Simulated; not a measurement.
# La4Cd2As4, PBE with spin-orbit coupling: a self-consistent calculation at fixed positions

Program: an electronic-structure code (development build), plane waves with its own PAW datasets. The cell is a known structure type with other elements put in, then strained and with its atoms displaced. It was generated, and needn't be a real material.

## Input

Lengths are in Å, energies in eV and positions fractional. Keys for the starting density, mixing and convergence are left out.

```yaml
crystal:
  lattice:
    - [4.542388, 0.000532, 0.000174]
    - [2.270185, -8.612082, 0.000881]
    - [-0.000294, 0.000707, -7.668947]
  atoms:
    - { symbol: La, position: [0.298722, 0.3941, 0.399347] }
    - { symbol: La, position: [0.684521, 0.598614, 0.894519] }
    - { symbol: La, position: [0.451368, 0.06556, 0.745215] }
    - { symbol: La, position: [0.5397, 0.94352, 0.234618] }
    - { symbol: Cd, position: [0.094112, 0.803693, 0.570386] }
    - { symbol: Cd, position: [0.902483, 0.1895, 0.070565] }
    - { symbol: As, position: [0.082739, 0.873299, 0.945098] }
    - { symbol: As, position: [0.925458, 0.12643, 0.43092] }
    - { symbol: As, position: [0.340514, 0.33996, 0.978991] }
    - { symbol: As, position: [0.667595, 0.642535, 0.468754] }
kpoints:
  mp_grid: { grid: [4, 2, 3], shift: [0.5, 0.5, 0.0] }
magnetization:
  noncollinear: true
  spin_orbit: true
scf:
  occupations: { method: fermi_dirac, width: 0.0198 }
hamiltonian:
  pseudopotentials: { kind: paw_fr }
  xc: pbe
basis:
  ecutwfc: 420
```

## Result

- Free energy: -60969.4847 eV per cell, -6096.9485 eV per atom (its zero depends on the PAW datasets)
- Energy extrapolated to zero smearing: -60969.4774 eV per cell
- Valence electrons: 144
- k-points at the start of the run: 12
- Spin: spinor wavefunctions, with every site's spin moment under 0.01 μB

Electrons near each atom are the smooth valence density's integral over a sphere (radii in Å: La 1.40, Cd 1.40, As 1.40). The spheres may overlap, only waves up to 11 Å⁻¹ are summed, and the values aren't ionic charges.

| Atom | Electrons |
|---|---|
| La 1 | 8.15 |
| La 2 | 8.13 |
| La 3 | 8.21 |
| La 4 | 8.22 |
| Cd 5 | 18.73 |
| Cd 6 | 18.81 |
| As 7 | 14.03 |
| As 8 | 14.04 |
| As 9 | 14.07 |
| As 10 | 14.02 |

Long-wave Fourier components of the smooth valence density, as its integral over the cell times exp(-iG·r), in electrons:

| h k l | d, Å | Re | Im |
|---|---|---|---|
| 0 1 0 | 8.612 | 19.1 | -1.46 |
| 0 0 1 | 7.669 | 1.05 | -1.81 |
| 0 1 -1 | 5.728 | 20.2 | -24.8 |
| 0 1 1 | 5.727 | -15.2 | -26.5 |
| 1 0 0 | 4.393 | 18.8 | -0.56 |
| 1 1 0 | 4.392 | 24.0 | -0.28 |
| 0 2 0 | 4.306 | -20.0 | -2.27 |
| 0 0 2 | 3.834 | 49.7 | 9.35 |
| 1 0 -1 | 3.812 | -13.1 | -4.67 |
| 1 0 1 | 3.812 | 10.2 | -6.45 |
| 1 1 -1 | 3.811 | 9.06 | 3.36 |
| 1 1 1 | 3.811 | -7.73 | 2.41 |
| 0 2 -1 | 3.755 | 5.87 | 17.2 |
| 0 2 1 | 3.755 | -7.89 | 15.9 |

This state isn't known to be the ground state.
